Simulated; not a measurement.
# Ru2O4, a composed functional: a self-consistent calculation at fixed positions

Program: an electronic-structure code (development build), plane waves with its own PAW datasets. The cell is strained, with displaced atoms. It was generated, and needn't be a real material.

## Input

Lengths are in Å, energies in eV and positions fractional. Keys for the starting density, mixing and convergence are left out.

```yaml
crystal:
  lattice:
    - [4.421382, -0.039315, -0.058635]
    - [-0.039315, 4.352827, 0.017868]
    - [-0.040539, 0.012353, 2.984603]
  atoms:
    - { symbol: Ru, position: [0.998459, 0.991847, 0.996965], spin: 1.4 }
    - { symbol: Ru, position: [0.500361, 0.488051, 0.500972], spin: 1.4 }
    - { symbol: O, position: [0.293903, 0.30161, 0.979185] }
    - { symbol: O, position: [0.206868, 0.804779, 0.519833] }
    - { symbol: O, position: [0.701314, 0.696007, 0.989122] }
    - { symbol: O, position: [0.80928, 0.200237, 0.484274] }
  symmetry: { detect: false, time_reversal: true }
kpoints:
  mp_grid: { grid: [4, 4, 6], shift: [0, 0, 0] }
magnetization:
  spin_polarized: true
scf:
  occupations: { method: fermi_dirac }
hamiltonian:
  pseudopotentials: { kind: paw }
  xc:
    exchange: pbe
    correlation: pbe
    exx: { coeff: 0.358, omega: 0.185 }
basis:
  ecutwfc: 420
```

## Result

- Free energy: -14026.9590 eV per cell, -2337.8265 eV per atom (its zero depends on the PAW datasets)
- Valence electrons: 56
- Spin: collinear
- Total spin moment of the cell: about 0.0 μB

Electrons near each atom are the smooth valence density's integral over a sphere (radii in Å: Ru 1.40, O 0.95). The spheres may overlap, only waves up to 11 Å⁻¹ are summed, and the values aren't ionic charges. The spin moments are the program's own, from other spheres that don't overlap.

| Atom | Electrons | Spin moment, μB |
|---|---|---|
| Ru 1 | 16.38 | 1.01 |
| Ru 2 | 16.22 | -1.05 |
| O 3 | 5.95 | -0.01 |
| O 4 | 5.90 | 0.00 |
| O 5 | 5.95 | 0.04 |
| O 6 | 5.92 | -0.03 |

Long-wave Fourier components of the smooth valence density, as the integral over the cell of the density times exp(-iG·r), in electrons:

| h k l | d, Å | Re | Im |
|---|---|---|---|
| 1 0 0 | 4.420 | 0.32 | -0.08 |
| 0 1 0 | 4.352 | -0.01 | -0.36 |
| 1 -1 0 | 3.129 | 21.3 | -0.84 |
| 1 1 0 | 3.074 | 20.8 | 0.52 |
| 0 0 1 | 2.984 | 0.00 | 1.24 |
| 1 0 -1 | 2.504 | 9.97 | 0.29 |
| 0 1 1 | 2.470 | 9.87 | 0.92 |
| 0 1 -1 | 2.452 | 10.9 | 1.12 |
| 1 0 1 | 2.443 | 11.7 | 0.03 |
| 2 0 0 | 2.210 | 2.26 | 0.49 |
| 1 -1 -1 | 2.186 | 11.6 | -0.66 |
| 0 2 0 | 2.176 | 2.42 | 1.75 |
| 1 1 -1 | 2.155 | -11.8 | 0.55 |
| 1 -1 1 | 2.133 | 12.1 | 0.84 |

This state isn't known to be the ground state.
